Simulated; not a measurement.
# K3Au3Sb2, r2SCAN: a self-consistent calculation at fixed positions

Program: an electronic-structure code (development build), plane waves with its own PAW datasets. The cell is strained, with displaced atoms. It was generated, and needn't be a real material.

## Input

Lengths are in Å, energies in eV and positions fractional. Keys for the starting density, mixing and convergence are left out.

```yaml
crystal:
  lattice:
    - [6.204739, 0.019999, -0.05142]
    - [-3.08505, 5.467108, 0.00697]
    - [-3.156107, 1.790658, 7.320278]
  atoms:
    - { symbol: K, position: [0.491746, 0.498967, 0.487705] }
    - { symbol: Au, position: [0.490067, 0.987144, 0.997035] }
    - { symbol: Au, position: [0.997267, 0.502545, 0.997276] }
    - { symbol: Au, position: [0.504555, 0.495991, 0.008832] }
    - { symbol: Sb, position: [0.239991, 0.760511, 0.733406] }
    - { symbol: Sb, position: [0.754358, 0.238077, 0.276781] }
    - { symbol: K, position: [0.068972, 0.901632, 0.247085] }
    - { symbol: K, position: [0.9166, 0.087945, 0.753438] }
kpoints:
  mp_grid: { grid: [4, 4, 3], shift: [0.5, 0.5, 0.0] }
magnetization:
  spin_polarized: false
scf:
  occupations: { method: fermi_dirac, width: 0.0135 }
  lower_state_search: "off"
hamiltonian:
  pseudopotentials: { kind: paw }
  xc: r2scan
basis:
  ecutwfc: 500
```

## Result

- Free energy: -57120.5011 eV per cell, -7140.0626 eV per atom (its zero depends on the PAW datasets)
- Energy extrapolated to zero smearing: -57120.5011 eV per cell
- Valence electrons: 114
- k-points at the start of the run: 24
- Spin: not polarised

Electrons near each atom are the smooth valence density's integral over a sphere (radii in Å: K 1.40, Au 1.40, Sb 1.40). The spheres may overlap, only waves up to 11 Å⁻¹ are summed, and the values aren't ionic charges.

| Atom | Electrons |
|---|---|
| K 1 | 7.79 |
| Au 2 | 17.87 |
| Au 3 | 17.84 |
| Au 4 | 17.86 |
| Sb 5 | 13.25 |
| Sb 6 | 13.21 |
| K 7 | 7.84 |
| K 8 | 7.84 |

Long-wave Fourier components of the smooth valence density, as its integral over the cell times exp(-iG·r), in electrons:

| h k l | d, Å | Re | Im |
|---|---|---|---|
| 0 0 1 | 7.300 | 41.1 | -0.84 |
| 0 1 0 | 5.322 | -9.70 | 1.49 |
| 1 -1 -1 | 5.241 | -10.1 | 0.78 |
| 1 0 0 | 5.233 | -9.42 | -0.03 |
| 1 0 -1 | 4.887 | -26.3 | -2.17 |
| 0 1 1 | 4.885 | -25.2 | 3.51 |
| 1 -1 0 | 4.811 | -26.0 | -0.99 |
| 0 1 -1 | 3.885 | 6.36 | 0.32 |
| 1 -1 -2 | 3.860 | 7.45 | 2.50 |
| 1 0 1 | 3.816 | 7.53 | 0.77 |
| 0 0 2 | 3.650 | 14.8 | 1.69 |
| 1 0 -2 | 3.435 | -23.7 | -1.16 |
| 0 1 2 | 3.409 | -23.4 | 1.02 |
| 1 -1 1 | 3.380 | -23.0 | -2.95 |

This state isn't known to be the ground state.
